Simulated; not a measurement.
# Br16K8Zn4, PBE: a self-consistent calculation at fixed positions

Program: an electronic-structure code (development build), plane waves with its own PAW datasets. The cell is a slab in vacuum. It was generated, and needn't be a real material.

## Input

Lengths are in Å, energies in eV and positions fractional. Keys for the starting density, mixing and convergence are left out.

```yaml
crystal:
  lattice:
    - [7.238839, 0.0, 0.0]
    - [-0.036853, -7.653081, 0.0]
    - [0.0, 0.0, 34.38254233]
  atoms:
    - { symbol: Br, position: [0.838157, 0.285533, 0.44301582] }
    - { symbol: Br, position: [0.465213, 0.300905, 0.70810474] }
    - { symbol: Br, position: [0.558317, 0.783291, 0.48079171] }
    - { symbol: Br, position: [0.19566, 0.795953, 0.75278152] }
    - { symbol: Br, position: [0.008223, 0.237166, 0.2958808] }
    - { symbol: Br, position: [0.641941, 0.280634, 0.56517451] }
    - { symbol: Br, position: [0.737999, 0.784583, 0.36293533] }
    - { symbol: Br, position: [0.400949, 0.797751, 0.63660115] }
    - { symbol: K, position: [0.400675, 0.273292, 0.47644734] }
    - { symbol: K, position: [0.042268, 0.330737, 0.74760228] }
    - { symbol: K, position: [0.96488, 0.788811, 0.44643315] }
    - { symbol: K, position: [0.636723, 0.789458, 0.72286755] }
    - { symbol: Zn, position: [0.242898, 0.246355, 0.24721849] }
    - { symbol: Zn, position: [0.893544, 0.270609, 0.51434045] }
    - { symbol: Zn, position: [0.488656, 0.794068, 0.40542426] }
    - { symbol: Zn, position: [0.106838, 0.803672, 0.68251725] }
    - { symbol: Br, position: [0.458422, 0.485051, 0.26478299] }
    - { symbol: Br, position: [0.073589, 0.540398, 0.53316128] }
    - { symbol: Br, position: [0.275405, 0.021591, 0.39022478] }
    - { symbol: Br, position: [0.948313, 0.043177, 0.65755793] }
    - { symbol: Br, position: [0.28719, 0.49344, 0.38848882] }
    - { symbol: Br, position: [0.923225, 0.551388, 0.66589411] }
    - { symbol: Br, position: [0.452656, 0.003402, 0.26804462] }
    - { symbol: Br, position: [0.103766, 0.034092, 0.53808729] }
    - { symbol: K, position: [0.608773, 0.283904, 0.35248648] }
    - { symbol: K, position: [0.280485, 0.305036, 0.61952522] }
    - { symbol: K, position: [0.132786, 0.77126, 0.3064782] }
    - { symbol: K, position: [0.746304, 0.810934, 0.57921072] }
kpoints:
  mp_grid: { grid: [3, 3, 1], shift: [0.0, 0.5, 0.0] }
magnetization:
  spin_polarized: false
scf:
  occupations: { method: fermi_dirac }
  lower_state_search: "off"
hamiltonian:
  pseudopotentials: { kind: paw }
  xc: pbe
efield:
  axis: 3
  dipole_correction: true
basis:
  ecutwfc: 420
```

## Result

- Free energy: -70145.7339 eV per cell, -2505.2048 eV per atom (its zero depends on the PAW datasets)
- Energy extrapolated to zero smearing: -70145.7338 eV per cell
- Valence electrons: 232
- k-points at the start of the run: 5
- Spin: not polarised

Electrons near each atom are the smooth valence density's integral over a sphere (radii in Å: Br 1.40, K 1.40, Zn 1.40). The spheres may overlap, only waves up to 11 Å⁻¹ are summed, and the values aren't ionic charges.

| Atom | Electrons |
|---|---|
| Br 1 | 6.07 |
| Br 2 | 6.04 |
| Br 3 | 6.05 |
| Br 4 | 6.08 |
| Br 5 | 6.07 |
| Br 6 | 6.08 |
| Br 7 | 6.12 |
| Br 8 | 6.07 |
| K 9 | 7.79 |
| K 10 | 7.78 |
| K 11 | 7.80 |
| K 12 | 7.78 |
| Zn 13 | 11.05 |
| Zn 14 | 11.12 |
| Zn 15 | 11.17 |
| Zn 16 | 11.25 |
| Br 17 | 6.05 |
| Br 18 | 6.08 |
| Br 19 | 6.10 |
| Br 20 | 6.11 |
| Br 21 | 6.05 |
| Br 22 | 6.10 |
| Br 23 | 6.06 |
| Br 24 | 6.08 |
| K 25 | 7.80 |
| K 26 | 7.78 |
| K 27 | 7.79 |
| K 28 | 7.79 |

Long-wave Fourier components of the smooth valence density, as its integral over the cell times exp(-iG·r), in electrons:

| h k l | d, Å | Re | Im |
|---|---|---|---|
| 0 0 1 | 34.383 | -134 | 0.30 |
| 0 0 2 | 17.191 | -17.8 | 1.96 |
| 0 0 3 | 11.461 | 36.8 | -8.83 |
| 0 0 4 | 8.596 | 24.3 | 14.9 |
| 0 1 0 | 7.653 | 6.31 | -1.81 |
| 0 1 1 | 7.470 | -21.3 | -2.06 |
| 0 1 -1 | 7.470 | 12.3 | 0.64 |
| 1 0 0 | 7.239 | 5.30 | -21.5 |
| 1 0 1 | 7.083 | -12.3 | 20.9 |
| 1 0 -1 | 7.083 | 5.25 | -27.0 |
| 0 1 2 | 6.992 | -4.43 | -4.02 |
| 0 1 -2 | 6.992 | 3.40 | -4.92 |
| 0 0 5 | 6.877 | -25.0 | -8.38 |
| 1 0 2 | 6.671 | 2.07 | 11.9 |

This state isn't known to be the ground state.
